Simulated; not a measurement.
# Mn4, a composed functional +U: a self-consistent calculation at fixed positions

Program: an electronic-structure code (development build), plane waves with its own PAW datasets. The cell is a known structure type with other elements put in, at an estimated volume. It was generated, and needn't be a real material.

## Input

Lengths are in Å, energies in eV and positions fractional. Keys for the starting density, mixing and convergence are left out.

```yaml
crystal:
  lattice:
    - [0.0, 4.714392, 0.0]
    - [2.721856, 0.0, 0.0]
    - [0.0, 0.0, 4.30731]
  atoms:
    - { symbol: Mn, position: [0.333335, 0.999995, 0.25], spin: 4.5 }
    - { symbol: Mn, position: [0.833335, 0.499995, 0.25], spin: -4.5 }
    - { symbol: Mn, position: [0.166665, 0.499995, 0.75], spin: 4.5 }
    - { symbol: Mn, position: [0.666665, 0.999995, 0.75], spin: -4.5 }
kpoints:
  mp_grid: { grid: [4, 7, 4], shift: [0.5, 0.0, 0.0] }
magnetization:
  spin_polarized: true
scf:
  occupations: { method: fermi_dirac }
hamiltonian:
  pseudopotentials: { kind: paw }
  xc: { exchange: { pbe: 0.3, b88: 0.7 }, correlation: lda }
  hubbard:
    projectors: all-electron-ortho-atomic
    sites: [{ species: Mn, l: d, u: 4.32, j: 0.55 }]
basis:
  ecutwfc: 420
```

## Result

- Free energy: -15711.4402 eV per cell, -3927.8601 eV per atom (its zero depends on the PAW datasets)
- Energy extrapolated to zero smearing: -15711.3970 eV per cell
- Valence electrons: 60
- k-points at the start of the run: 56 (the crystal's symmetry wasn't imposed)
- Spin: collinear
- Total spin moment of the cell: about 0.0 μB

Electrons near each atom are the smooth valence density's integral over a sphere (radii in Å: Mn 1.40). The spheres may overlap, only waves up to 11 Å⁻¹ are summed, and the values aren't ionic charges. The spin moments are the program's own, from other spheres that don't overlap.

| Atom | Electrons | Spin moment, μB |
|---|---|---|
| Mn 1 | 14.51 | 3.95 |
| Mn 2 | 14.51 | -3.95 |
| Mn 3 | 14.51 | -3.95 |
| Mn 4 | 14.51 | 3.95 |

Long-wave Fourier components of the smooth valence density, as its integral over the cell times exp(-iG·r), in electrons:

| h k l | d, Å | Re | Im |
|---|---|---|---|
| 1 1 0 | 2.357 | -17.4 | 0.00 |
| 1 -1 0 | 2.357 | -17.4 | 0.00 |
| 2 0 0 | 2.357 | -17.5 | 0.00 |
| 0 0 2 | 2.154 | -32.2 | 0.00 |
| 1 1 1 | 2.068 | -26.9 | 0.00 |
| 1 1 -1 | 2.068 | 26.9 | 0.00 |
| 1 -1 1 | 2.068 | -26.9 | 0.00 |
| 1 -1 -1 | 2.068 | 26.9 | 0.00 |
| 2 0 1 | 2.068 | 26.8 | 0.00 |
| 2 0 -1 | 2.068 | -26.8 | 0.00 |
| 1 1 2 | 1.590 | 11.6 | 0.00 |
| 1 1 -2 | 1.590 | 11.6 | 0.00 |
| 1 -1 2 | 1.590 | 11.6 | 0.00 |
| 1 -1 -2 | 1.590 | 11.6 | 0.00 |

A later search on this cell and these settings reached a state 1.2 meV per atom lower, so the state above isn't the ground state.
